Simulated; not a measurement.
# I6Cs2Te, PBE: a self-consistent calculation at fixed positions

Program: an electronic-structure code (development build), plane waves with its own PAW datasets. The cell is strained, with displaced atoms. It was generated, and needn't be a real material. It carries a charge of +1 e.

## Input

Lengths are in Å, energies in eV and positions fractional. Keys for the starting density, mixing and convergence are left out.

```yaml
crystal:
  lattice:
    - [-0.108331, 6.255964, 5.777221]
    - [5.954083, -0.074198, 5.743088]
    - [5.724108, 5.991857, 0.155776]
  atoms:
    - { symbol: I, position: [0.746349, 0.279136, 0.248055], spin: 0.1111 }
    - { symbol: I, position: [0.273631, 0.723732, 0.255828], spin: 0.1111 }
    - { symbol: I, position: [0.242759, 0.747019, 0.760762], spin: 0.1111 }
    - { symbol: I, position: [0.767128, 0.207405, 0.755635], spin: 0.1111 }
    - { symbol: I, position: [0.249664, 0.263423, 0.733533], spin: 0.1111 }
    - { symbol: I, position: [0.744839, 0.738496, 0.260424], spin: 0.1111 }
    - { symbol: Cs, position: [0.263, 0.223649, 0.259166], spin: 0.1111 }
    - { symbol: Cs, position: [0.746466, 0.752735, 0.720702], spin: 0.1111 }
    - { symbol: Te, position: [0.992378, 0.986468, 0.989935], spin: 0.1111 }
kpoints:
  mp_grid: { grid: [3, 3, 3], shift: [0.0, 0.0, 0.5] }
magnetization:
  spin_polarized: true
scf:
  occupations: { method: fermi_dirac, width: 0.0892 }
hamiltonian:
  pseudopotentials: { kind: paw }
  xc: pbe
basis:
  ecutwfc: 420
total_charge: 1.0
```

## Result

- Free energy: -63410.2136 eV per cell, -7045.5793 eV per atom (its zero depends on the PAW datasets)
- Energy extrapolated to zero smearing: -63410.1070 eV per cell
- Valence electrons: 135
- k-points at the start of the run: 14
- Spin: collinear, with every site's spin moment under 0.01 μB

Electrons near each atom are the smooth valence density's integral over a sphere (radii in Å: I 1.40, Cs 1.40, Te 1.40). The spheres may overlap, only waves up to 11 Å⁻¹ are summed, and the values aren't ionic charges.

| Atom | Electrons |
|---|---|
| I 1 | 14.97 |
| I 2 | 14.98 |
| I 3 | 15.03 |
| I 4 | 15.02 |
| I 5 | 14.98 |
| I 6 | 15.03 |
| Cs 7 | 6.66 |
| Cs 8 | 6.66 |
| Te 9 | 13.82 |

Long-wave Fourier components of the smooth valence density, as the integral over the cell of the density times exp(-iG·r), in electrons:

| h k l | d, Å | Re | Im |
|---|---|---|---|
| 1 0 0 | 6.958 | 12.6 | 0.74 |
| 0 1 0 | 6.912 | 11.4 | 1.88 |
| 1 1 1 | 6.812 | 10.2 | 2.71 |
| 0 0 1 | 6.570 | 10.8 | 0.57 |
| 1 0 1 | 6.151 | 30.2 | 7.18 |
| 0 1 1 | 5.885 | 29.3 | 9.02 |
| 1 1 0 | 5.679 | 29.0 | 2.02 |
| 1 -1 0 | 4.378 | -2.46 | 4.89 |
| 2 1 1 | 4.243 | -4.48 | 3.28 |
| 1 1 2 | 4.137 | -4.81 | 8.02 |
| 1 2 1 | 4.133 | -5.12 | 14.9 |
| 0 1 -1 | 4.106 | -3.59 | -6.67 |
| 1 0 -1 | 4.042 | -4.24 | -4.84 |
| 2 0 1 | 3.753 | 14.5 | 1.49 |

This state isn't known to be the ground state.
